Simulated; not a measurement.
# TaScS2, PBE: a self-consistent calculation at fixed positions

Program: an electronic-structure code (development build), plane waves with its own PAW datasets. The cell is a known structure type with other elements put in, at an estimated volume. It was generated, and needn't be a real material.

## Input

Lengths are in Å, energies in eV and positions fractional. Keys for the starting density, mixing and convergence are left out.

```yaml
crystal:
  lattice:
    - [3.811411, 0.0, 0.0]
    - [-1.905706, 3.30078, 0.0]
    - [-1.905706, 1.10026, 6.781463]
  atoms:
    - { symbol: Ta, position: [0.0, 0.0, 0.0] }
    - { symbol: Sc, position: [0.5, 0.5, 0.5] }
    - { symbol: S, position: [0.2401, 0.7599, 0.7203] }
    - { symbol: S, position: [0.7599, 0.2401, 0.2797] }
kpoints:
  mp_grid: { grid: [6, 6, 3], shift: [0.0, 0.0, 0.0] }
magnetization:
  spin_polarized: false
scf:
  occupations: { method: gaussian, width: 0.0338 }
  lower_state_search: "off"
hamiltonian:
  pseudopotentials: { kind: paw }
  xc: pbe
basis:
  ecutwfc: 420
```

## Result

- Free energy: -13874.3194 eV per cell, -3468.5799 eV per atom (its zero depends on the PAW datasets)
- Energy extrapolated to zero smearing: -13874.3183 eV per cell
- Valence electrons: 36
- k-points at the start of the run: 34
- Spin: not polarised

Electrons near each atom are the smooth valence density's integral over a sphere (radii in Å: Ta 1.40, Sc 1.40, S 1.32). The spheres may overlap, only waves up to 11 Å⁻¹ are summed, and the values aren't ionic charges.

| Atom | Electrons |
|---|---|
| Ta 1 | 10.69 |
| Sc 2 | 9.51 |
| S 3 | 5.35 |
| S 4 | 5.35 |

Long-wave Fourier components of the smooth valence density, as its integral over the cell times exp(-iG·r), in electrons:

| h k l | d, Å | Re | Im |
|---|---|---|---|
| 0 0 1 | 6.782 | -0.34 | 0.00 |
| 0 0 2 | 3.391 | 8.55 | 0.00 |
| 0 1 0 | 3.258 | 0.69 | 0.00 |
| 1 0 0 | 3.258 | 0.69 | 0.00 |
| 1 -1 -1 | 3.258 | 0.68 | 0.00 |
| 0 1 1 | 3.140 | 7.69 | 0.00 |
| 1 0 -1 | 3.140 | 7.69 | 0.00 |
| 1 -1 0 | 3.140 | 7.67 | 0.00 |
| 0 1 -1 | 2.769 | 16.0 | 0.00 |
| 1 0 1 | 2.769 | 16.0 | 0.00 |
| 1 -1 -2 | 2.769 | 16.0 | 0.00 |
| 1 -1 1 | 2.563 | 1.07 | 0.00 |
| 0 1 2 | 2.563 | 1.07 | 0.00 |
| 1 0 -2 | 2.563 | 1.07 | 0.00 |

This state isn't known to be the ground state.
